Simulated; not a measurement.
# Sc2Fe2O6, a composed functional: a self-consistent calculation at fixed positions

Program: an electronic-structure code (development build), plane waves with its own PAW datasets. The cell is strained, with displaced atoms. It was generated, and needn't be a real material. It carries a charge of -2 e.

## Input

Lengths are in Å, energies in eV and positions fractional. Keys for the starting density, mixing and convergence are left out.

```yaml
crystal:
  lattice:
    - [2.529944, 4.376069, 0.008252]
    - [-2.518946, 4.36972, -0.002757]
    - [0.006175, -2.912424, 4.514799]
  atoms:
    - { symbol: Sc, position: [0.227554, 0.206739, 0.633726] }
    - { symbol: Sc, position: [0.697221, 0.723756, 0.115205] }
    - { symbol: Fe, position: [0.020049, 0.999615, 0.00981] }
    - { symbol: Fe, position: [0.519532, 0.483574, 0.494719] }
    - { symbol: O, position: [0.135668, 0.387485, 0.31246] }
    - { symbol: O, position: [0.820187, 0.109071, 0.326064] }
    - { symbol: O, position: [0.403875, 0.789009, 0.306944] }
    - { symbol: O, position: [0.266392, 0.916889, 0.809358] }
    - { symbol: O, position: [0.87906, 0.627505, 0.824427] }
    - { symbol: O, position: [0.637185, 0.316915, 0.848471] }
kpoints:
  mp_grid: { grid: [4, 4, 4], shift: [0.5, 0.0, 0.0] }
magnetization:
  spin_polarized: false
scf:
  occupations: { method: methfessel_paxton, width: 0.0846 }
  lower_state_search: "off"
hamiltonian:
  pseudopotentials: { kind: paw }
  xc: { exchange: { rpw86: 0.52, slater: 0.48 }, correlation: pbesol }
total_charge: -2
basis:
  ecutwfc: 420
```

## Result

- Free energy: -16499.7785 eV per cell, -1649.9778 eV per atom (its zero depends on the PAW datasets)
- Energy extrapolated to zero smearing: -16499.7785 eV per cell
- Valence electrons: 92
- k-points at the start of the run: 32
- Spin: not polarised

Electrons near each atom are the smooth valence density's integral over a sphere (radii in Å: Sc 1.40, Fe 1.40, O 0.95). The spheres may overlap, only waves up to 11 Å⁻¹ are summed, and the values aren't ionic charges.

| Atom | Electrons |
|---|---|
| Sc 1 | 10.54 |
| Sc 2 | 10.93 |
| Fe 3 | 17.02 |
| Fe 4 | 16.72 |
| O 5 | 5.79 |
| O 6 | 5.84 |
| O 7 | 5.82 |
| O 8 | 5.85 |
| O 9 | 5.83 |
| O 10 | 5.83 |

Long-wave Fourier components of the smooth valence density, as the integral over the cell of the density times exp(-iG·r), in electrons:

| h k l | d, Å | Re | Im |
|---|---|---|---|
| 0 0 1 | 4.517 | 1.75 | -1.22 |
| 1 0 0 | 4.171 | -0.26 | -0.18 |
| 1 1 -1 | 4.160 | -0.94 | -0.71 |
| 0 1 0 | 4.153 | 0.98 | -1.18 |
| 0 1 -1 | 3.676 | 14.0 | 12.3 |
| 1 1 0 | 3.676 | 15.1 | -13.0 |
| 1 0 -1 | 3.669 | 14.9 | 8.24 |
| 1 0 1 | 2.685 | 23.0 | 7.98 |
| 1 1 -2 | 2.676 | 23.8 | -10.2 |
| 0 1 1 | 2.673 | 23.2 | 9.85 |
| 2 1 -1 | 2.527 | 17.9 | -5.20 |
| 1 -1 0 | 2.524 | 23.0 | -3.79 |
| 1 2 -1 | 2.522 | 19.4 | -1.05 |
| 0 1 -2 | 2.306 | -2.16 | 1.39 |

This state isn't known to be the ground state. Spin polarisation was switched off, and a magnetic state may lie much lower.
